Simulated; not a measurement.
# Al3SnB, PBE: a self-consistent calculation at fixed positions

Program: an electronic-structure code (development build), plane waves with its own PAW datasets. The cell is a known structure type with other elements put in, then strained and with its atoms displaced. It was generated, and needn't be a real material.

## Input

Lengths are in Å, energies in eV and positions fractional. Keys for the starting density, mixing and convergence are left out.

```yaml
crystal:
  lattice:
    - [4.190725, -0.000684, -0.001165]
    - [-0.000684, 4.159494, 0.042528]
    - [-0.001165, 0.042528, 4.187322]
  atoms:
    - { symbol: Al, position: [0.986933, 0.540961, 0.512604] }
    - { symbol: Al, position: [0.486219, 0.953989, 0.48686] }
    - { symbol: Al, position: [0.51174, 0.486565, 0.930808] }
    - { symbol: Sn, position: [0.98699, 0.034748, 0.99733] }
    - { symbol: B, position: [0.600586, 0.465089, 0.497357] }
kpoints:
  mp_grid: { grid: [4, 4, 4], shift: [0.0, 0.0, 0.0] }
magnetization:
  spin_polarized: false
scf:
  occupations: { method: fermi_dirac }
  lower_state_search: "off"
hamiltonian:
  pseudopotentials: { kind: paw }
  xc: pbe
basis:
  ecutwfc: 420
```

## Result

- Free energy: -7788.3854 eV per cell, -1557.6771 eV per atom (its zero depends on the PAW datasets)
- Energy extrapolated to zero smearing: -7788.3598 eV per cell
- Valence electrons: 26
- k-points at the start of the run: 36
- Spin: not polarised

Electrons near each atom are the smooth valence density's integral over a sphere (radii in Å: Al 1.40, Sn 1.40, B 1.15). The spheres may overlap, only waves up to 11 Å⁻¹ are summed, and the values aren't ionic charges.

| Atom | Electrons |
|---|---|
| Al 1 | 2.80 |
| Al 2 | 2.38 |
| Al 3 | 2.53 |
| Sn 4 | 12.48 |
| B 5 | 3.44 |

Long-wave Fourier components of the smooth valence density, as its integral over the cell times exp(-iG·r), in electrons:

| h k l | d, Å | Re | Im |
|---|---|---|---|
| 1 0 0 | 4.191 | 7.28 | 2.24 |
| 0 0 1 | 4.187 | 6.75 | 0.72 |
| 0 1 0 | 4.159 | 6.67 | -2.09 |
| 0 1 1 | 2.981 | 9.13 | -1.96 |
| 1 0 -1 | 2.963 | 8.92 | -0.27 |
| 1 0 1 | 2.961 | 8.85 | -0.29 |
| 1 -1 0 | 2.952 | 8.27 | 1.00 |
| 1 1 0 | 2.951 | 9.00 | -1.89 |
| 0 1 -1 | 2.921 | 8.87 | -1.56 |
| 1 -1 -1 | 2.430 | 5.84 | 2.73 |
| 1 1 1 | 2.429 | 5.77 | -0.18 |
| 1 1 -1 | 2.397 | 5.61 | -0.50 |
| 1 -1 1 | 2.396 | 5.66 | 2.97 |
| 2 0 0 | 2.095 | 5.20 | 0.26 |

This state isn't known to be the ground state.
